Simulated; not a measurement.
# Cu2Ca3Zn2P3, r2SCAN: a self-consistent calculation at fixed positions

Program: an electronic-structure code (development build), plane waves with its own PAW datasets. The cell is a crystal's, with a point defect. It was generated, and needn't be a real material.

## Input

Lengths are in Å, energies in eV and positions fractional. Keys for the starting density, mixing and convergence are left out.

```yaml
crystal:
  lattice:
    - [3.856965, -0.002087, -0.139428]
    - [-1.93029, 3.555543, 0.184065]
    - [-0.504762, 0.478017, 14.264283]
  atoms:
    - { symbol: Cu, position: [0.338522, 0.689806, 0.130538] }
    - { symbol: Cu, position: [0.701631, 0.325655, 0.869386] }
    - { symbol: Ca, position: [0.037281, 0.970816, 0.007394] }
    - { symbol: Zn, position: [0.31934, 0.632708, 0.56939] }
    - { symbol: Zn, position: [0.692894, 0.334879, 0.423228] }
    - { symbol: P, position: [0.35779, 0.694526, 0.863266] }
    - { symbol: P, position: [0.657182, 0.327054, 0.145513] }
    - { symbol: Ca, position: [0.944118, 0.965051, 0.285665] }
    - { symbol: Ca, position: [0.074516, 0.967406, 0.734801] }
    - { symbol: P, position: [0.768271, 0.351296, 0.626916] }
kpoints:
  mp_grid: { grid: [5, 5, 2], shift: [0.0, 0.5, 0.5] }
magnetization:
  spin_polarized: false
scf:
  occupations: { method: gaussian, width: 0.1903 }
  lower_state_search: "off"
hamiltonian:
  pseudopotentials: { kind: paw }
  xc: r2scan
basis:
  ecutwfc: 500
```

## Result

- Free energy: -27662.0183 eV per cell, -2766.2018 eV per atom (its zero depends on the PAW datasets)
- Energy extrapolated to zero smearing: -27662.0050 eV per cell
- Valence electrons: 107
- k-points at the start of the run: 25
- Spin: not polarised

Electrons near each atom are the smooth valence density's integral over a sphere (radii in Å: Cu 1.40, Ca 1.40, Zn 1.40, P 1.39). The spheres may overlap, only waves up to 11 Å⁻¹ are summed, and the values aren't ionic charges.

| Atom | Electrons |
|---|---|
| Cu 1 | 18.91 |
| Cu 2 | 18.89 |
| Ca 3 | 8.56 |
| Zn 4 | 11.43 |
| Zn 5 | 11.03 |
| P 6 | 4.84 |
| P 7 | 4.74 |
| Ca 8 | 8.44 |
| Ca 9 | 8.66 |
| P 10 | 4.82 |

Long-wave Fourier components of the smooth valence density, as its integral over the cell times exp(-iG·r), in electrons:

| h k l | d, Å | Re | Im |
|---|---|---|---|
| 0 0 1 | 14.214 | 13.7 | 2.55 |
| 0 0 2 | 7.107 | 1.42 | -2.17 |
| 0 0 3 | 4.738 | -19.4 | -0.01 |
| 0 0 4 | 3.554 | -26.8 | -3.50 |
| 0 1 0 | 3.549 | -8.55 | 1.46 |
| 0 1 1 | 3.497 | 17.1 | 1.33 |
| 0 1 -1 | 3.391 | -7.23 | 5.68 |
| 1 0 0 | 3.387 | -4.78 | 2.22 |
| 1 -1 0 | 3.380 | -17.0 | -3.96 |
| 1 -1 -1 | 3.361 | -14.1 | 1.30 |
| 1 0 -1 | 3.319 | 6.66 | -4.33 |
| 1 0 1 | 3.272 | -7.04 | 0.05 |
| 0 1 2 | 3.262 | 22.5 | 0.72 |
| 1 -1 1 | 3.221 | 10.4 | -4.54 |

This state isn't known to be the ground state.
